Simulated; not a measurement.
# KY, PBE: a self-consistent calculation at fixed positions

Program: an electronic-structure code (development build), plane waves with its own PAW datasets. The system is an isolated atom, molecule or cluster in a periodic box.

## Input

Lengths are in Å, energies in eV and positions fractional. Keys for the starting density, mixing and convergence are left out.

```yaml
crystal:
  lattice:
    - [13.369208, 0.0, 0.0]
    - [0.0, 9.585339, 0.0]
    - [0.0, 0.0, 10.68256]
  atoms:
    - { symbol: K, position: [0.062512, 0.422404, 0.943145] }
    - { symbol: "Y", position: [0.778845, 0.356331, 0.897248] }
kpoints:
  mp_grid: { grid: [1, 1, 1], shift: [0.0, 0.0, 0.0] }
magnetization:
  spin_polarized: false
scf:
  occupations: { method: fermi_dirac }
  lower_state_search: "off"
hamiltonian:
  pseudopotentials: { kind: paw }
  xc: pbe
basis:
  ecutwfc: 420
```

## Result

- Free energy: -5381.7872 eV per cell, -2690.8936 eV per atom (its zero depends on the PAW datasets)
- Energy extrapolated to zero smearing: -5381.5952 eV per cell
- Valence electrons: 20
- k-points at the start of the run: 1
- Spin: not polarised

Electrons near each atom are the smooth valence density's integral over a sphere (radii in Å: K 1.40, Y 1.40). The spheres may overlap, only waves up to 11 Å⁻¹ are summed, and the values aren't ionic charges.

| Atom | Electrons |
|---|---|
| K 1 | 7.80 |
| Y 2 | 8.72 |

Long-wave Fourier components of the smooth valence density, as its integral over the cell times exp(-iG·r), in electrons:

| h k l | d, Å | Re | Im |
|---|---|---|---|
| 1 0 0 | 13.369 | 9.81 | 7.13 |
| 0 0 1 | 10.683 | 15.9 | 9.02 |
| 0 1 0 | 9.585 | -13.4 | -11.7 |
| 1 0 1 | 8.346 | 3.73 | 8.45 |
| 1 0 -1 | 8.346 | 13.0 | 1.07 |
| 1 1 0 | 7.790 | -1.64 | -7.99 |
| 1 -1 0 | 7.790 | -13.4 | 1.69 |
| 0 1 1 | 7.134 | -5.35 | -15.0 |
| 0 1 -1 | 7.134 | -16.6 | -3.35 |
| 2 0 0 | 6.685 | -2.97 | -2.00 |
| 1 1 1 | 6.294 | 1.90 | -5.20 |
| 1 1 -1 | 6.294 | -6.65 | -6.87 |
| 1 -1 1 | 6.294 | -10.3 | -4.21 |
| 1 -1 -1 | 6.294 | -11.1 | 8.52 |

This state isn't known to be the ground state.
